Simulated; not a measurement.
# Os4Pd4Lu4, a composed functional: a self-consistent calculation at fixed positions

Program: an electronic-structure code (development build), plane waves with its own PAW datasets. The cell is a known structure type with other elements put in, at an estimated volume. It was generated, and needn't be a real material.

## Input

Lengths are in Å, energies in eV and positions fractional. Keys for the starting density, mixing and convergence are left out.

```yaml
crystal:
  lattice:
    - [6.56334443, 0.0, 0.0]
    - [0.0, 4.10793667, 0.0]
    - [0.0, 0.0, 7.30094146]
  atoms:
    - { symbol: Os, position: [0.788, 0.25, 0.607] }
    - { symbol: Os, position: [0.712, 0.75, 0.107] }
    - { symbol: Os, position: [0.288, 0.25, 0.893] }
    - { symbol: Os, position: [0.212, 0.75, 0.393] }
    - { symbol: Pd, position: [0.155, 0.25, 0.561] }
    - { symbol: Pd, position: [0.345, 0.75, 0.061] }
    - { symbol: Pd, position: [0.655, 0.25, 0.939] }
    - { symbol: Pd, position: [0.845, 0.75, 0.439] }
    - { symbol: Lu, position: [0.506, 0.25, 0.301] }
    - { symbol: Lu, position: [0.994, 0.75, 0.801] }
    - { symbol: Lu, position: [0.006, 0.25, 0.199] }
    - { symbol: Lu, position: [0.494, 0.75, 0.699] }
kpoints:
  mp_grid: { grid: [3, 5, 3], shift: [0.0, 0.0, 0.0] }
magnetization:
  spin_polarized: false
scf:
  occupations: { method: fermi_dirac }
  lower_state_search: "off"
hamiltonian:
  pseudopotentials: { kind: paw }
  xc: { exchange: b88, correlation: lda }
basis:
  ecutwfc: 420
```

## Result

- Free energy: -133611.1787 eV per cell, -11134.2649 eV per atom (its zero depends on the PAW datasets)
- Energy extrapolated to zero smearing: -133610.9691 eV per cell
- Valence electrons: 236
- k-points at the start of the run: 12
- Spin: not polarised

Electrons near each atom are the smooth valence density's integral over a sphere (radii in Å: Os 1.40, Pd 1.40, Lu 1.40). The spheres may overlap, only waves up to 11 Å⁻¹ are summed, and the values aren't ionic charges.

| Atom | Electrons |
|---|---|
| Os 1 | 15.30 |
| Os 2 | 15.30 |
| Os 3 | 15.30 |
| Os 4 | 15.30 |
| Pd 5 | 17.97 |
| Pd 6 | 17.97 |
| Pd 7 | 17.97 |
| Pd 8 | 17.97 |
| Lu 9 | 23.20 |
| Lu 10 | 23.20 |
| Lu 11 | 23.20 |
| Lu 12 | 23.20 |

Long-wave Fourier components of the smooth valence density, as its integral over the cell times exp(-iG·r), in electrons:

| h k l | d, Å | Re | Im |
|---|---|---|---|
| 1 0 1 | 4.881 | -14.2 | 0.00 |
| 1 0 -1 | 4.881 | -14.2 | 0.00 |
| 0 0 2 | 3.651 | -13.2 | 0.00 |
| 0 1 1 | 3.580 | -25.4 | 0.00 |
| 0 1 -1 | 3.580 | 25.4 | 0.00 |
| 2 0 0 | 3.282 | 18.4 | 0.00 |
| 1 0 2 | 3.190 | 7.31 | 0.00 |
| 1 0 -2 | 3.190 | -7.31 | 0.00 |
| 1 1 1 | 3.143 | 7.00 | 0.00 |
| 1 1 -1 | 3.143 | 7.00 | 0.00 |
| 1 -1 1 | 3.143 | -7.00 | 0.00 |
| 1 -1 -1 | 3.143 | -7.00 | 0.00 |
| 2 0 1 | 2.993 | 0.74 | 0.00 |
| 2 0 -1 | 2.993 | -0.74 | 0.00 |

This state isn't known to be the ground state.
